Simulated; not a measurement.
# Ca2Pd6O8, a composed functional: a self-consistent calculation at fixed positions

Program: an electronic-structure code (development build), plane waves with its own PAW datasets. The cell is disordered. It was generated, and needn't be a real material.

## Input

Lengths are in Å, energies in eV and positions fractional. Keys for the starting density, mixing and convergence are left out.

```yaml
crystal:
  lattice:
    - [6.158485, -0.770322, -0.281771]
    - [-1.044127, 5.340223, 0.667397]
    - [0.194097, 0.203308, 6.608816]
  atoms:
    - { symbol: Ca, position: [0.956227, 0.65597, 0.683628] }
    - { symbol: Ca, position: [0.291385, 0.958701, 0.119588] }
    - { symbol: Pd, position: [0.94528, 0.492043, 0.279187] }
    - { symbol: Pd, position: [0.647513, 0.985408, 0.841478] }
    - { symbol: Pd, position: [0.42034, 0.804377, 0.526563] }
    - { symbol: Pd, position: [0.245456, 0.455168, 0.956206] }
    - { symbol: Pd, position: [0.264411, 0.316561, 0.444289] }
    - { symbol: Pd, position: [0.590093, 0.645922, 0.18942] }
    - { symbol: O, position: [0.981122, 0.075769, 0.962769] }
    - { symbol: O, position: [0.518974, 0.325751, 0.836185] }
    - { symbol: O, position: [0.909047, 0.191797, 0.602796] }
    - { symbol: O, position: [0.621137, 0.466741, 0.505224] }
    - { symbol: O, position: [0.13015, 0.101673, 0.74098] }
    - { symbol: O, position: [0.669685, 0.265497, 0.107574] }
    - { symbol: O, position: [0.912759, 0.950449, 0.218124] }
    - { symbol: O, position: [0.673359, 0.189174, 0.454966] }
kpoints:
  mp_grid: { grid: [3, 4, 3], shift: [0.5, 0.5, 0.5] }
magnetization:
  spin_polarized: false
scf:
  occupations: { method: gaussian, width: 0.0216 }
  lower_state_search: "off"
hamiltonian:
  pseudopotentials: { kind: paw }
  xc: { exchange: rpbe, correlation: pbe }
basis:
  ecutwfc: 420
```

## Result

- Free energy: -50057.0436 eV per cell, -3128.5652 eV per atom (its zero depends on the PAW datasets)
- Energy extrapolated to zero smearing: -50057.0417 eV per cell
- Valence electrons: 176
- k-points at the start of the run: 18
- Spin: not polarised

Electrons near each atom are the smooth valence density's integral over a sphere (radii in Å: Ca 1.40, Pd 1.40, O 0.95). The spheres may overlap, only waves up to 11 Å⁻¹ are summed, and the values aren't ionic charges.

| Atom | Electrons |
|---|---|
| Ca 1 | 8.46 |
| Ca 2 | 8.64 |
| Pd 3 | 17.27 |
| Pd 4 | 17.23 |
| Pd 5 | 17.21 |
| Pd 6 | 17.20 |
| Pd 7 | 17.23 |
| Pd 8 | 17.29 |
| O 9 | 5.50 |
| O 10 | 5.39 |
| O 11 | 5.47 |
| O 12 | 5.48 |
| O 13 | 5.52 |
| O 14 | 5.40 |
| O 15 | 5.43 |
| O 16 | 5.44 |

Long-wave Fourier components of the smooth valence density, as its integral over the cell times exp(-iG·r), in electrons:

| h k l | d, Å | Re | Im |
|---|---|---|---|
| 0 0 1 | 6.541 | -2.78 | -9.33 |
| 1 0 0 | 5.894 | -13.3 | -1.95 |
| 0 1 0 | 5.146 | -12.1 | -7.73 |
| 1 -1 0 | 4.676 | 1.30 | 24.5 |
| 1 0 1 | 4.440 | 5.59 | 1.22 |
| 0 1 1 | 4.369 | 13.0 | 24.3 |
| 1 0 -1 | 4.320 | -2.20 | 6.62 |
| 1 -1 -1 | 4.023 | 18.4 | 9.80 |
| 0 1 -1 | 3.783 | -0.04 | -22.2 |
| 1 -1 1 | 3.618 | -2.21 | 1.90 |
| 1 1 0 | 3.383 | -11.1 | -3.20 |
| 0 0 2 | 3.271 | 6.07 | 4.07 |
| 1 1 1 | 3.154 | -16.9 | 18.4 |
| 2 -1 0 | 2.998 | 7.83 | -25.1 |

This state isn't known to be the ground state.
